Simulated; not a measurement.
# Cu2Te2, LDA: a self-consistent calculation at fixed positions

Program: an electronic-structure code (development build), plane waves with its own PAW datasets. The cell is a known structure type with other elements put in, at an estimated volume. It was generated, and needn't be a real material.

## Input

Lengths are in Å, energies in eV and positions fractional. Keys for the starting density, mixing and convergence are left out.

```yaml
crystal:
  lattice:
    - [5.75355649, 2.87677825, 2.87677825]
    - [2.87677825, 5.75355649, 2.87677825]
    - [2.87677825, 2.87677825, 5.75355649]
  atoms:
    - { symbol: Cu, position: [0.0, 0.0, 0.0], spin: 1.0 }
    - { symbol: Cu, position: [0.5, 0.5, 0.5], spin: 1.0 }
    - { symbol: Te, position: [0.25, 0.25, 0.25] }
    - { symbol: Te, position: [0.75, 0.75, 0.75] }
kpoints:
  mp_grid: { grid: [5, 5, 5], shift: [0.0, 0.0, 0.0] }
magnetization:
  spin_polarized: true
scf:
  occupations: { method: fermi_dirac, width: 0.0102 }
hamiltonian:
  pseudopotentials: { kind: paw }
  xc: lda
basis:
  ecutwfc: 420
```

## Result

- Free energy: -26764.8459 eV per cell, -6691.2115 eV per atom (its zero depends on the PAW datasets)
- Energy extrapolated to zero smearing: -26764.8454 eV per cell
- Valence electrons: 70
- k-points at the start of the run: 19
- Spin: collinear, with every site's spin moment under 0.01 μB

Electrons near each atom are the smooth valence density's integral over a sphere (radii in Å: Cu 1.40, Te 1.40). The spheres may overlap, only waves up to 11 Å⁻¹ are summed, and the values aren't ionic charges.

| Atom | Electrons |
|---|---|
| Cu 1 | 18.22 |
| Cu 2 | 18.22 |
| Te 3 | 13.92 |
| Te 4 | 13.92 |

Long-wave Fourier components of the smooth valence density, as the integral over the cell of the density times exp(-iG·r), in electrons:

| h k l | d, Å | Re | Im |
|---|---|---|---|
| 2 2 2 | 3.322 | 10.0 | 0.00 |
| 0 1 1 | 3.322 | 10.0 | 0.00 |
| 1 0 1 | 3.322 | 10.0 | 0.00 |
| 1 1 0 | 3.322 | 10.0 | 0.00 |
| 1 2 1 | 2.877 | 46.5 | 0.00 |
| 1 1 2 | 2.877 | 46.5 | 0.00 |
| 2 1 1 | 2.877 | 46.5 | 0.00 |
| 2 3 3 | 2.034 | 35.3 | 0.00 |
| 3 3 2 | 2.034 | 35.3 | 0.00 |
| 3 2 3 | 2.034 | 35.3 | 0.00 |
| 0 1 -1 | 2.034 | 35.3 | 0.00 |
| 1 0 -1 | 2.034 | 35.3 | 0.00 |
| 1 -1 0 | 2.034 | 35.3 | 0.00 |
| 3 4 3 | 1.735 | 10.4 | 0.00 |

This state isn't known to be the ground state.
